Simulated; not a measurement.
# O6Pr2Cr2, PBE +U: a self-consistent calculation at fixed positions

Program: an electronic-structure code (development build), plane waves with its own PAW datasets. The cell is a slab in vacuum. It was generated, and needn't be a real material.

## Input

Lengths are in Å, energies in eV and positions fractional. Keys for the starting density, mixing and convergence are left out.

```yaml
crystal:
  lattice:
    - [3.833764, 0.0, 0.0]
    - [-0.033853, 3.65645, 0.0]
    - [0.0, 0.0, 18.659349]
  atoms:
    - { symbol: O, position: [0.497658, 0.020583, 0.045037], spin: 0.0 }
    - { symbol: O, position: [0.471108, 0.984112, 0.256773], spin: 0.0 }
    - { symbol: O, position: [0.477908, 0.479099, 0.154962], spin: 0.0 }
    - { symbol: O, position: [0.4621, 0.508925, 0.357128], spin: 0.0 }
    - { symbol: O, position: [0.999062, 0.503491, 0.054598], spin: 0.0 }
    - { symbol: O, position: [0.987507, 0.498229, 0.254744], spin: 0.0 }
    - { symbol: Pr, position: [0.960068, 0.980092, 0.155102], spin: 2.0 }
    - { symbol: Pr, position: [0.965387, 0.046244, 0.356822], spin: 2.0 }
    - { symbol: Cr, position: [0.486324, 0.478958, 0.051302], spin: 3.0 }
    - { symbol: Cr, position: [0.491131, 0.554161, 0.263169], spin: 3.0 }
kpoints:
  mp_grid: { grid: [5, 5, 1], shift: [0.5, 0.0, 0.0] }
magnetization:
  spin_polarized: true
scf:
  occupations: { method: fermi_dirac }
hamiltonian:
  pseudopotentials: { kind: paw }
  xc: pbe
  hubbard:
    projectors: all-electron-ortho-atomic
    sites: [{ species: Pr, l: f, u_eff: 6.4 }]
basis:
  ecutwfc: 420
```

## Result

- Free energy: -24034.3993 eV per cell, -2403.4399 eV per atom (its zero depends on the PAW datasets)
- Energy extrapolated to zero smearing: -24034.3435 eV per cell
- Valence electrons: 90
- k-points at the start of the run: 13
- Spin: collinear
- Total spin moment of the cell: about 9.7 μB

Electrons near each atom are the smooth valence density's integral over a sphere (radii in Å: O 0.95, Pr 1.40, Cr 1.40). The spheres may overlap, only waves up to 11 Å⁻¹ are summed, and the values aren't ionic charges. The spin moments are the program's own, from other spheres that don't overlap.

| Atom | Electrons | Spin moment, μB |
|---|---|---|
| O 1 | 5.77 | -0.02 |
| O 2 | 5.96 | 0.06 |
| O 3 | 5.73 | 0.00 |
| O 4 | 5.72 | 0.01 |
| O 5 | 5.71 | 0.04 |
| O 6 | 5.77 | 0.02 |
| Pr 7 | 10.32 | 1.98 |
| Pr 8 | 10.34 | 2.07 |
| Cr 9 | 14.79 | 1.72 |
| Cr 10 | 15.89 | 1.67 |

Long-wave Fourier components of the smooth valence density, as its integral over the cell times exp(-iG·r), in electrons:

| h k l | d, Å | Re | Im |
|---|---|---|---|
| 0 0 1 | 18.659 | 21.8 | -63.6 |
| 0 0 2 | 9.330 | -15.1 | -11.0 |
| 0 0 3 | 6.220 | 16.9 | -6.27 |
| 0 0 4 | 4.665 | 5.10 | -23.1 |
| 1 0 0 | 3.834 | -16.6 | -0.51 |
| 1 0 1 | 3.755 | -9.21 | 9.62 |
| 1 0 -1 | 3.755 | -8.88 | -10.4 |
| 0 0 5 | 3.732 | -1.88 | -15.7 |
| 0 1 0 | 3.656 | -16.3 | 0.51 |
| 0 1 1 | 3.588 | -6.50 | 9.42 |
| 0 1 -1 | 3.588 | -10.8 | -11.3 |
| 1 0 2 | 3.546 | 0.78 | 3.81 |
| 1 0 -2 | 3.546 | 0.28 | -4.11 |
| 0 1 2 | 3.404 | 0.90 | -0.11 |

This state isn't known to be the ground state. An open f shell has many self-consistent states, and a run often ends in a higher one.
